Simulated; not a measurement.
# CrF3, r2SCAN: a self-consistent calculation at fixed positions

Program: an electronic-structure code (development build), plane waves with its own PAW datasets. The cell is a known structure type with other elements put in, at an estimated volume. It was generated, and needn't be a real material.

## Input

Lengths are in Å, energies in eV and positions fractional. Keys for the starting density, mixing and convergence are left out.

```yaml
crystal:
  lattice:
    - [3.83081073, 0.0, 0.0]
    - [0.0, 3.83081073, 0.0]
    - [0.0, 0.0, 3.83081073]
  atoms:
    - { symbol: Cr, position: [0.0, 0.0, 0.0], spin: 3.0 }
    - { symbol: F, position: [0.5, 0.0, 0.0] }
    - { symbol: F, position: [0.0, 0.5, 0.0] }
    - { symbol: F, position: [0.0, 0.0, 0.5] }
kpoints:
  mp_grid: { grid: [5, 5, 5], shift: [0.5, 0.5, 0.5] }
magnetization:
  spin_polarized: true
scf:
  occupations: { method: fermi_dirac, width: 0.0561 }
hamiltonian:
  pseudopotentials: { kind: paw }
  xc: r2scan
basis:
  ecutwfc: 500
```

## Result

- Free energy: -5815.4921 eV per cell, -1453.8730 eV per atom (its zero depends on the PAW datasets)
- Energy extrapolated to zero smearing: -5815.4921 eV per cell
- Valence electrons: 35
- k-points at the start of the run: 10
- Spin: collinear
- Total spin moment of the cell: about 3.0 μB

Electrons near each atom are the smooth valence density's integral over a sphere (radii in Å: Cr 1.40, F 0.96). The spheres may overlap, only waves up to 11 Å⁻¹ are summed, and the values aren't ionic charges. The spin moments are the program's own, from other spheres that don't overlap.

| Atom | Electrons | Spin moment, μB |
|---|---|---|
| Cr 1 | 14.05 | 2.40 |
| F 2 | 6.79 | 0.04 |
| F 3 | 6.79 | 0.04 |
| F 4 | 6.79 | 0.04 |

Long-wave Fourier components of the smooth valence density, as the integral over the cell of the density times exp(-iG·r), in electrons:

| h k l | d, Å | Re | Im |
|---|---|---|---|
| 0 0 1 | 3.831 | 16.4 | 0.00 |
| 0 1 0 | 3.831 | 16.4 | 0.00 |
| 1 0 0 | 3.831 | 16.4 | 0.00 |
| 0 1 1 | 2.709 | 3.37 | 0.00 |
| 0 1 -1 | 2.709 | 3.37 | 0.00 |
| 1 0 1 | 2.709 | 3.37 | 0.00 |
| 1 0 -1 | 2.709 | 3.37 | 0.00 |
| 1 1 0 | 2.709 | 3.37 | 0.00 |
| 1 -1 0 | 2.709 | 3.37 | 0.00 |
| 1 1 1 | 2.212 | -5.95 | 0.00 |
| 1 1 -1 | 2.212 | -5.95 | 0.00 |
| 1 -1 1 | 2.212 | -5.95 | 0.00 |
| 1 -1 -1 | 2.212 | -5.95 | 0.00 |
| 0 0 2 | 1.915 | 17.8 | 0.00 |

This state isn't known to be the ground state.
